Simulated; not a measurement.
# Sb2Nd2Ru2, a composed functional: a self-consistent calculation at fixed positions

Program: an electronic-structure code (development build), plane waves with its own PAW datasets. The cell is a known structure type with other elements put in, at an estimated volume. It was generated, and needn't be a real material.

## Input

Lengths are in Å, energies in eV and positions fractional. Keys for the starting density, mixing and convergence are left out.

```yaml
crystal:
  lattice:
    - [4.44025321, 0.0, 0.0]
    - [0.0, 4.44025321, 0.0]
    - [0.0, 0.0, 7.27708157]
  atoms:
    - { symbol: Sb, position: [0.0, 0.5, 0.81] }
    - { symbol: Sb, position: [0.5, 0.0, 0.19] }
    - { symbol: Nd, position: [0.0, 0.5, 0.31] }
    - { symbol: Nd, position: [0.5, 0.0, 0.69] }
    - { symbol: Ru, position: [0.0, 0.0, 0.0] }
    - { symbol: Ru, position: [0.5, 0.5, 0.0] }
kpoints:
  mp_grid: { grid: [4, 4, 3], shift: [0.0, 0.0, 0.0] }
magnetization:
  spin_polarized: false
scf:
  occupations: { method: fermi_dirac }
  lower_state_search: "off"
hamiltonian:
  pseudopotentials: { kind: paw }
  xc:
    exchange: { pbe: { weight: 1.0, kappa: 1.04, mu: 0.1467 } }
    correlation: pbe
basis:
  ecutwfc: 420
```

## Result

- Free energy: -39004.2817 eV per cell, -6500.7136 eV per atom (its zero depends on the PAW datasets)
- Energy extrapolated to zero smearing: -39003.6408 eV per cell
- Valence electrons: 90
- k-points at the start of the run: 12
- Spin: not polarised

Electrons near each atom are the smooth valence density's integral over a sphere (radii in Å: Sb 1.40, Nd 1.40, Ru 1.40). The spheres may overlap, only waves up to 11 Å⁻¹ are summed, and the values aren't ionic charges.

| Atom | Electrons |
|---|---|
| Sb 1 | 13.41 |
| Sb 2 | 13.41 |
| Nd 3 | 11.52 |
| Nd 4 | 11.52 |
| Ru 5 | 15.28 |
| Ru 6 | 15.28 |

Long-wave Fourier components of the smooth valence density, as its integral over the cell times exp(-iG·r), in electrons:

| h k l | d, Å | Re | Im |
|---|---|---|---|
| 0 0 1 | 7.277 | 30.4 | 0.00 |
| 0 1 1 | 3.790 | 0.00 | -3.92 |
| 0 1 -1 | 3.790 | 0.00 | 3.92 |
| 1 0 1 | 3.790 | 0.00 | 3.92 |
| 1 0 -1 | 3.790 | 0.00 | -3.92 |
| 0 0 2 | 3.639 | -4.46 | 0.00 |
| 1 1 0 | 3.140 | -12.0 | 0.00 |
| 1 -1 0 | 3.140 | -12.0 | 0.00 |
| 1 1 1 | 2.883 | 16.9 | 0.00 |
| 1 1 -1 | 2.883 | 16.9 | 0.00 |
| 1 -1 1 | 2.883 | 16.9 | 0.00 |
| 1 -1 -1 | 2.883 | 16.9 | 0.00 |
| 0 1 2 | 2.814 | 0.00 | -19.6 |
| 0 1 -2 | 2.814 | 0.00 | 19.6 |

This state isn't known to be the ground state.
